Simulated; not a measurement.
# Cu2Ga2Se3, r2SCAN +U: a self-consistent calculation at fixed positions

Program: an electronic-structure code (development build), plane waves with its own PAW datasets. The cell is a crystal's, with a point defect. It was generated, and needn't be a real material.

## Input

Lengths are in Å, energies in eV and positions fractional. Keys for the starting density, mixing and convergence are left out.

```yaml
crystal:
  lattice:
    - [0.019668, 5.698076, -0.011283]
    - [5.698522, 0.019668, 0.021311]
    - [2.838226, 2.86992, -5.522916]
  atoms:
    - { symbol: Cu, position: [0.973521, 0.006843, 0.99256] }
    - { symbol: Cu, position: [0.740389, 0.233704, 0.501816] }
    - { symbol: Ga, position: [0.504988, 0.515316, 0.000506] }
    - { symbol: Ga, position: [0.208758, 0.760084, 0.517214] }
    - { symbol: Se, position: [0.408735, 0.379222, 0.744092] }
    - { symbol: Se, position: [0.604562, 0.078763, 0.258237] }
    - { symbol: Se, position: [0.139115, 0.646294, 0.238221] }
kpoints:
  mp_grid: { grid: [4, 4, 3], shift: [0.0, 0.5, 0.0] }
magnetization:
  spin_polarized: false
scf:
  occupations: { method: fermi_dirac }
  lower_state_search: "off"
hamiltonian:
  pseudopotentials: { kind: paw }
  xc: r2scan
  hubbard:
    projectors: all-electron-ortho-atomic
    sites: [{ species: Cu, l: d, u_eff: 4.46 }]
basis:
  ecutwfc: 500
```

## Result

- Free energy: -37277.2487 eV per cell, -5325.3212 eV per atom (its zero depends on the PAW datasets)
- Energy extrapolated to zero smearing: -37277.2420 eV per cell
- Valence electrons: 112
- k-points at the start of the run: 24
- Spin: not polarised

Electrons near each atom are the smooth valence density's integral over a sphere (radii in Å: Cu 1.40, Ga 1.40, Se 1.40). The spheres may overlap, only waves up to 11 Å⁻¹ are summed, and the values aren't ionic charges.

| Atom | Electrons |
|---|---|
| Cu 1 | 18.33 |
| Cu 2 | 18.30 |
| Ga 3 | 11.84 |
| Ga 4 | 11.89 |
| Se 5 | 15.09 |
| Se 6 | 15.16 |
| Se 7 | 15.12 |

Eigenvalues of the Hubbard occupation matrices (for one spin):

- Cu 1 3d: 0.98 0.99 0.99 0.99 1.00
- Cu 2 3d: 0.98 0.99 0.99 0.99 0.99

Long-wave Fourier components of the smooth valence density, as its integral over the cell times exp(-iG·r), in electrons:

| h k l | d, Å | Re | Im |
|---|---|---|---|
| 0 0 1 | 5.528 | -0.18 | -11.8 |
| 0 1 0 | 5.081 | 2.28 | -10.7 |
| 1 0 1 | 5.073 | 11.8 | -12.6 |
| 1 0 0 | 5.057 | -5.98 | -0.04 |
| 0 1 1 | 5.050 | 15.6 | -5.02 |
| 1 1 1 | 4.043 | 11.8 | 3.24 |
| 1 -1 0 | 4.015 | -12.6 | 0.50 |
| 1 1 0 | 3.267 | 49.0 | 37.8 |
| 1 -1 1 | 3.261 | 51.2 | 39.6 |
| 1 1 2 | 3.260 | 49.3 | -29.8 |
| 1 -1 -1 | 3.236 | 43.6 | -27.3 |
| 0 1 -1 | 3.105 | -7.40 | 17.5 |
| 1 0 2 | 3.100 | 13.6 | 16.2 |
| 1 0 -1 | 3.089 | 0.41 | 2.60 |

This state isn't known to be the ground state.
